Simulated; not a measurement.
# Ga8Se8, a composed functional: a self-consistent calculation at fixed positions

Program: an electronic-structure code (development build), plane waves with its own PAW datasets. The cell is a crystal's, with a point defect. It was generated, and needn't be a real material.

## Input

Lengths are in Å, energies in eV and positions fractional. Keys for the starting density, mixing and convergence are left out.

```yaml
crystal:
  lattice:
    - [3.679874, 0.004184, 0.002032]
    - [-1.836314, 3.169127, -0.009906]
    - [0.017311, -0.087456, 31.131849]
  atoms:
    - { symbol: Ga, position: [0.035976, 0.03091, 0.039542] }
    - { symbol: Se, position: [0.019802, 0.99299, 0.539721] }
    - { symbol: Ga, position: [0.65479, 0.352677, 0.926992] }
    - { symbol: Se, position: [0.296603, 0.639597, 0.425658] }
    - { symbol: Ga, position: [0.368848, 0.705478, 0.210157] }
    - { symbol: Ga, position: [0.673217, 0.354619, 0.711021] }
    - { symbol: Ga, position: [0.330714, 0.672116, 0.288842] }
    - { symbol: Ga, position: [0.648213, 0.338866, 0.79016] }
    - { symbol: Ga, position: [0.020517, 0.026571, 0.962847] }
    - { symbol: Ga, position: [0.032867, 0.982058, 0.462927] }
    - { symbol: Se, position: [0.997324, 0.973262, 0.17867] }
    - { symbol: Se, position: [0.003194, 0.981751, 0.678541] }
    - { symbol: Se, position: [0.98504, 0.98844, 0.324723] }
    - { symbol: Se, position: [0.990309, 0.015801, 0.830171] }
    - { symbol: Se, position: [0.726033, 0.350931, 0.071076] }
    - { symbol: Se, position: [0.353017, 0.667758, 0.576882] }
kpoints:
  mp_grid: { grid: [6, 6, 1], shift: [0.0, 0.5, 0.5] }
magnetization:
  spin_polarized: false
scf:
  occupations: { method: fermi_dirac }
  lower_state_search: "off"
hamiltonian:
  pseudopotentials: { kind: paw }
  xc: { exchange: r2scan, correlation: pbe }
basis:
  ecutwfc: 500
```

## Result

- Free energy: -74141.4389 eV per cell, -4633.8399 eV per atom (its zero depends on the PAW datasets)
- Energy extrapolated to zero smearing: -74141.3658 eV per cell
- Valence electrons: 232
- k-points at the start of the run: 18
- Spin: not polarised

Electrons near each atom are the smooth valence density's integral over a sphere (radii in Å: Ga 1.40, Se 1.40). The spheres may overlap, only waves up to 11 Å⁻¹ are summed, and the values aren't ionic charges.

| Atom | Electrons |
|---|---|
| Ga 1 | 12.40 |
| Se 2 | 15.24 |
| Ga 3 | 12.02 |
| Se 4 | 15.22 |
| Ga 5 | 12.42 |
| Ga 6 | 12.36 |
| Ga 7 | 12.24 |
| Ga 8 | 12.13 |
| Ga 9 | 12.29 |
| Ga 10 | 12.26 |
| Se 11 | 15.32 |
| Se 12 | 15.29 |
| Se 13 | 15.22 |
| Se 14 | 15.15 |
| Se 15 | 15.33 |
| Se 16 | 15.12 |

Long-wave Fourier components of the smooth valence density, as its integral over the cell times exp(-iG·r), in electrons:

| h k l | d, Å | Re | Im |
|---|---|---|---|
| 0 0 1 | 31.131 | -4.61 | -0.44 |
| 0 0 2 | 15.566 | 1.55 | -3.08 |
| 0 0 3 | 10.377 | -1.10 | 1.13 |
| 0 0 4 | 7.783 | 22.0 | -4.40 |
| 0 0 5 | 6.226 | 1.85 | -2.49 |
| 0 0 6 | 5.189 | 4.43 | -9.15 |
| 0 0 7 | 4.447 | 5.52 | -0.44 |
| 0 0 8 | 3.891 | -112 | 6.44 |
| 0 0 9 | 3.459 | -3.67 | 5.07 |
| 1 0 0 | 3.186 | 46.3 | -5.05 |
| 1 -1 0 | 3.180 | 44.7 | -4.35 |
| 0 1 0 | 3.171 | 41.2 | 4.89 |
| 1 0 -1 | 3.170 | 29.3 | 36.6 |
| 1 0 1 | 3.169 | -28.3 | 32.7 |

This state isn't known to be the ground state.
